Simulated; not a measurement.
# Fe2C2O6, PBE: a self-consistent calculation at fixed positions

Program: an electronic-structure code (development build), plane waves with its own PAW datasets. The cell matches entry 9015828 of the Crystallography Open Database, at 1.014 times its volume per atom.

## Input

Lengths are in Å, energies in eV and positions fractional. Keys for the starting density, mixing and convergence are left out.

```yaml
crystal:
  lattice:
    - [2.26952572, 1.31030701, 4.50657079]
    - [-2.26952572, 1.31030701, 4.50657079]
    - [0.0, -2.62062406, 4.50657079]
  atoms:
    - { symbol: Fe, position: [0.0, 0.0, 0.0] }
    - { symbol: Fe, position: [0.5, 0.5, 0.5] }
    - { symbol: C, position: [0.25, 0.25, 0.25] }
    - { symbol: C, position: [0.75, 0.75, 0.75] }
    - { symbol: O, position: [0.528, 0.972, 0.25] }
    - { symbol: O, position: [0.25, 0.528, 0.972] }
    - { symbol: O, position: [0.972, 0.25, 0.528] }
    - { symbol: O, position: [0.472, 0.028, 0.75] }
    - { symbol: O, position: [0.75, 0.472, 0.028] }
    - { symbol: O, position: [0.028, 0.75, 0.472] }
  symmetry: { detect: false, time_reversal: true }
kpoints:
  mp_grid: { grid: [5, 5, 5], shift: [0.5, 0.5, 0.5] }
magnetization:
  spin_polarized: true
scf:
  occupations: { method: methfessel_paxton, width: 0.0752 }
  lower_state_search: "off"
hamiltonian:
  pseudopotentials: { kind: paw }
  xc: pbe
basis:
  ecutwfc: 420
```

## Result

- Free energy: -12862.5971 eV per cell, -1286.2597 eV per atom (its zero depends on the PAW datasets)
- Energy extrapolated to zero smearing: -12862.5979 eV per cell
- Valence electrons: 76
- k-points at the start of the run: 63
- Spin: collinear
- Total spin moment of the cell: about 0.0 μB

Electrons near each atom are the smooth valence density's integral over a sphere (radii in Å: Fe 1.40, C 1.06, O 0.95). The spheres may overlap, only waves up to 11 Å⁻¹ are summed, and the values aren't ionic charges. The spin moments are the program's own, from other spheres that don't overlap.

| Atom | Electrons | Spin moment, μB |
|---|---|---|
| Fe 1 | 16.10 | -3.13 |
| Fe 2 | 16.10 | 3.13 |
| C 3 | 6.29 | 0.00 |
| C 4 | 6.29 | 0.00 |
| O 5 | 6.08 | 0.01 |
| O 6 | 6.08 | 0.00 |
| O 7 | 6.08 | -0.01 |
| O 8 | 6.08 | 0.01 |
| O 9 | 6.08 | 0.00 |
| O 10 | 6.08 | -0.01 |

Long-wave Fourier components of the smooth valence density, as its integral over the cell times exp(-iG·r), in electrons:

| h k l | d, Å | Re | Im |
|---|---|---|---|
| 0 1 0 | 3.775 | -0.03 | 0.00 |
| 0 0 1 | 3.775 | 0.03 | 0.00 |
| 0 1 1 | 3.398 | 13.5 | 0.00 |
| 1 0 1 | 3.398 | 13.4 | 0.00 |
| 1 1 0 | 3.398 | 13.4 | 0.00 |
| 1 1 2 | 2.563 | 29.3 | 0.00 |
| 1 2 1 | 2.563 | 29.3 | 0.00 |
| 2 1 1 | 2.563 | 29.1 | 0.00 |
| 1 -1 0 | 2.269 | 12.5 | 0.00 |
| 0 1 -1 | 2.269 | 12.4 | 0.00 |
| 1 0 -1 | 2.269 | 12.5 | 0.00 |
| 2 2 2 | 2.253 | -5.04 | 0.00 |
| 2 1 2 | 2.228 | 0.05 | 0.00 |
| 2 2 1 | 2.228 | -0.05 | 0.00 |

This state isn't known to be the ground state.
